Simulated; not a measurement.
# Ge2Sn2Zr2, PBEsol: a self-consistent calculation at fixed positions

Program: an electronic-structure code (development build), plane waves with its own PAW datasets. The cell is a known structure type with other elements put in, then strained and with its atoms displaced. It was generated, and needn't be a real material.

## Input

Lengths are in Å, energies in eV and positions fractional. Keys for the starting density, mixing and convergence are left out.

```yaml
crystal:
  lattice:
    - [3.683346, 0.016945, 0.030961]
    - [0.016945, 3.666447, 0.017162]
    - [0.068865, 0.038172, 7.971718]
  atoms:
    - { symbol: Ge, position: [0.026758, 0.991957, 0.004157] }
    - { symbol: Ge, position: [0.510379, 0.483252, 0.992483] }
    - { symbol: Sn, position: [0.009412, 0.492342, 0.634686] }
    - { symbol: Sn, position: [0.501599, 0.004582, 0.372117] }
    - { symbol: Zr, position: [0.016316, 0.497073, 0.234666] }
    - { symbol: Zr, position: [0.496853, 0.008814, 0.758324] }
kpoints:
  mp_grid: { grid: [5, 5, 3], shift: [0.5, 0.5, 0.5] }
magnetization:
  spin_polarized: false
scf:
  occupations: { method: gaussian, width: 0.0438 }
  lower_state_search: "off"
hamiltonian:
  pseudopotentials: { kind: paw }
  xc: pbesol
basis:
  ecutwfc: 420
```

## Result

- Free energy: -28664.5248 eV per cell, -4777.4208 eV per atom (its zero depends on the PAW datasets)
- Energy extrapolated to zero smearing: -28664.5220 eV per cell
- Valence electrons: 80
- k-points at the start of the run: 38
- Spin: not polarised

Electrons near each atom are the smooth valence density's integral over a sphere (radii in Å: Ge 1.40, Sn 1.40, Zr 1.40). The spheres may overlap, only waves up to 11 Å⁻¹ are summed, and the values aren't ionic charges.

| Atom | Electrons |
|---|---|
| Ge 1 | 13.51 |
| Ge 2 | 13.50 |
| Sn 3 | 12.52 |
| Sn 4 | 12.49 |
| Zr 5 | 10.48 |
| Zr 6 | 10.51 |

Long-wave Fourier components of the smooth valence density, as its integral over the cell times exp(-iG·r), in electrons:

| h k l | d, Å | Re | Im |
|---|---|---|---|
| 0 0 1 | 7.971 | 10.5 | 0.69 |
| 0 0 2 | 3.985 | 4.96 | -0.18 |
| 1 0 0 | 3.683 | -0.21 | -2.49 |
| 0 1 0 | 3.666 | 0.07 | -1.87 |
| 1 0 1 | 3.365 | 0.32 | -1.92 |
| 0 1 1 | 3.343 | -0.08 | -0.58 |
| 1 0 -1 | 3.322 | 0.64 | 0.16 |
| 0 1 -1 | 3.319 | -1.00 | 0.34 |
| 1 0 2 | 2.728 | -1.35 | -18.1 |
| 0 1 2 | 2.711 | 0.63 | 15.0 |
| 0 1 -2 | 2.686 | 0.63 | -15.0 |
| 1 0 -2 | 2.682 | 0.11 | 17.3 |
| 0 0 3 | 2.657 | 26.9 | -0.32 |
| 1 1 0 | 2.610 | -6.31 | 0.26 |

This state isn't known to be the ground state.
